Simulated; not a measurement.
# Ba2Ti2O6, r2SCAN +U: a self-consistent calculation at fixed positions

Program: an electronic-structure code (development build), plane waves with its own PAW datasets. The cell matches entry 9016624 of the Crystallography Open Database, at 1.044 times its volume per atom.

## Input

Lengths are in Å, energies in eV and positions fractional. Keys for the starting density, mixing and convergence are left out.

```yaml
crystal:
  lattice:
    - [4.06253236, 0.0, 0.0]
    - [0.02325389, 8.12502413, 0.0]
    - [0.01162695, 0.01159651, 4.06250192]
  atoms:
    - { symbol: Ba, position: [0.0, 0.0, 0.0] }
    - { symbol: Ba, position: [0.0, 0.5, 0.0] }
    - { symbol: Ti, position: [0.4893, 0.24465, 0.4893] }
    - { symbol: Ti, position: [0.4893, 0.74465, 0.4893] }
    - { symbol: O, position: [0.5113, 0.25565, 0.02] }
    - { symbol: O, position: [0.5113, 0.75565, 0.02] }
    - { symbol: O, position: [0.02, 0.25565, 0.5113] }
    - { symbol: O, position: [0.02, 0.75565, 0.5113] }
    - { symbol: O, position: [0.5113, 0.01, 0.5113] }
    - { symbol: O, position: [0.5113, 0.51, 0.5113] }
kpoints:
  mp_grid: { grid: [5, 3, 5], shift: [0.0, 0.0, 0.0] }
magnetization:
  spin_polarized: true
scf:
  occupations: { method: fermi_dirac, width: 0.0227 }
hamiltonian:
  pseudopotentials: { kind: paw }
  xc: r2scan
  hubbard: { projectors: atomic, sites: [{ species: Ti, l: d, u_eff: 4.22 }] }
basis:
  ecutwfc: 500
```

## Result

- Free energy: -20358.1598 eV per cell, -2035.8160 eV per atom (its zero depends on the PAW datasets)
- Energy extrapolated to zero smearing: -20358.1598 eV per cell
- Valence electrons: 80
- k-points at the start of the run: 24
- Spin: collinear, with every site's spin moment under 0.01 μB

Electrons near each atom are the smooth valence density's integral over a sphere (radii in Å: Ba 1.40, Ti 1.40, O 0.95). The spheres may overlap, only waves up to 11 Å⁻¹ are summed, and the values aren't ionic charges.

| Atom | Electrons |
|---|---|
| Ba 1 | 7.41 |
| Ba 2 | 7.41 |
| Ti 3 | 11.55 |
| Ti 4 | 11.55 |
| O 5 | 5.74 |
| O 6 | 5.74 |
| O 7 | 5.74 |
| O 8 | 5.74 |
| O 9 | 5.74 |
| O 10 | 5.74 |

Long-wave Fourier components of the smooth valence density, as its integral over the cell times exp(-iG·r), in electrons:

| h k l | d, Å | Re | Im |
|---|---|---|---|
| 0 0 1 | 4.062 | -17.0 | -1.03 |
| 1 0 0 | 4.062 | -17.0 | -1.03 |
| 0 2 0 | 4.062 | -17.0 | -1.03 |
| 1 0 1 | 2.877 | 11.3 | 4.15 |
| 0 2 1 | 2.877 | 11.3 | 4.15 |
| 1 2 0 | 2.877 | 11.3 | 4.15 |
| 1 0 -1 | 2.869 | 11.1 | 0.00 |
| 0 2 -1 | 2.869 | 11.1 | 0.00 |
| 1 -2 0 | 2.869 | 11.1 | 0.00 |
| 1 2 1 | 2.352 | 14.1 | -8.34 |
| 1 2 -1 | 2.343 | 14.5 | -2.79 |
| 1 -2 -1 | 2.343 | 14.5 | 2.79 |
| 1 -2 1 | 2.343 | 14.5 | -2.79 |
| 0 0 2 | 2.031 | 30.0 | -2.07 |

This state isn't known to be the ground state.
